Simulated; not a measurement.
# Tl2Se4AlCl, a composed functional: a self-consistent calculation at fixed positions

Program: an electronic-structure code (development build), plane waves with its own PAW datasets. The cell is a crystal's, with a point defect. It was generated, and needn't be a real material.

## Input

Lengths are in Å, energies in eV and positions fractional. Keys for the starting density, mixing and convergence are left out.

```yaml
crystal:
  lattice:
    - [-0.026849, 0.038518, 6.470144]
    - [4.208905, -4.216885, 3.193056]
    - [4.282713, 4.263843, -3.227572]
  atoms:
    - { symbol: Tl, position: [0.27004, 0.032367, 0.990554] }
    - { symbol: Tl, position: [0.748786, 0.005628, 0.992953] }
    - { symbol: Se, position: [0.7095, 0.464432, 0.831291] }
    - { symbol: Se, position: [0.15638, 0.180301, 0.471201] }
    - { symbol: Se, position: [0.362723, 0.471744, 0.179216] }
    - { symbol: Se, position: [0.805884, 0.84783, 0.460575] }
    - { symbol: Al, position: [0.750904, 0.45456, 0.453668] }
    - { symbol: Cl, position: [0.219775, 0.517889, 0.517285] }
kpoints:
  mp_grid: { grid: [4, 3, 3], shift: [0.0, 0.5, 0.5] }
magnetization:
  spin_polarized: false
scf:
  occupations: { method: gaussian, width: 0.2128 }
  lower_state_search: "off"
hamiltonian:
  pseudopotentials: { kind: paw }
  xc:
    exchange: { pbe: { weight: 1.0, kappa: 1.163, mu: 0.1873 } }
    correlation: lda
basis:
  ecutwfc: 420
```

## Result

- Free energy: -46600.0468 eV per cell, -5825.0059 eV per atom (its zero depends on the PAW datasets)
- Energy extrapolated to zero smearing: -46599.9899 eV per cell
- Valence electrons: 100
- k-points at the start of the run: 19
- Spin: not polarised

Electrons near each atom are the smooth valence density's integral over a sphere (radii in Å: Tl 1.40, Se 1.40, Al 1.40, Cl 1.28). The spheres may overlap, only waves up to 11 Å⁻¹ are summed, and the values aren't ionic charges.

| Atom | Electrons |
|---|---|
| Tl 1 | 11.19 |
| Tl 2 | 11.18 |
| Se 3 | 14.83 |
| Se 4 | 14.96 |
| Se 5 | 15.02 |
| Se 6 | 14.82 |
| Al 7 | 2.07 |
| Cl 8 | 6.14 |

Long-wave Fourier components of the smooth valence density, as its integral over the cell times exp(-iG·r), in electrons:

| h k l | d, Å | Re | Im |
|---|---|---|---|
| 0 0 1 | 6.047 | -0.75 | -5.33 |
| 0 1 0 | 5.981 | -0.17 | -9.40 |
| 1 0 0 | 5.182 | -0.46 | 0.76 |
| 1 0 -1 | 5.167 | -1.23 | 1.94 |
| 1 1 0 | 5.126 | -4.52 | 3.63 |
| 1 1 -1 | 5.123 | -3.50 | -5.68 |
| 0 1 -1 | 4.259 | -1.26 | -1.96 |
| 0 1 1 | 4.245 | 0.50 | -5.03 |
| 1 0 1 | 3.302 | -32.7 | 6.08 |
| 1 -1 0 | 3.291 | 30.9 | 3.69 |
| 1 0 -2 | 3.290 | 34.4 | -10.0 |
| 1 1 1 | 3.284 | 33.1 | -1.20 |
| 1 -1 -1 | 3.284 | -33.6 | 2.46 |
| 1 1 -2 | 3.282 | -36.9 | 7.08 |

This state isn't known to be the ground state.
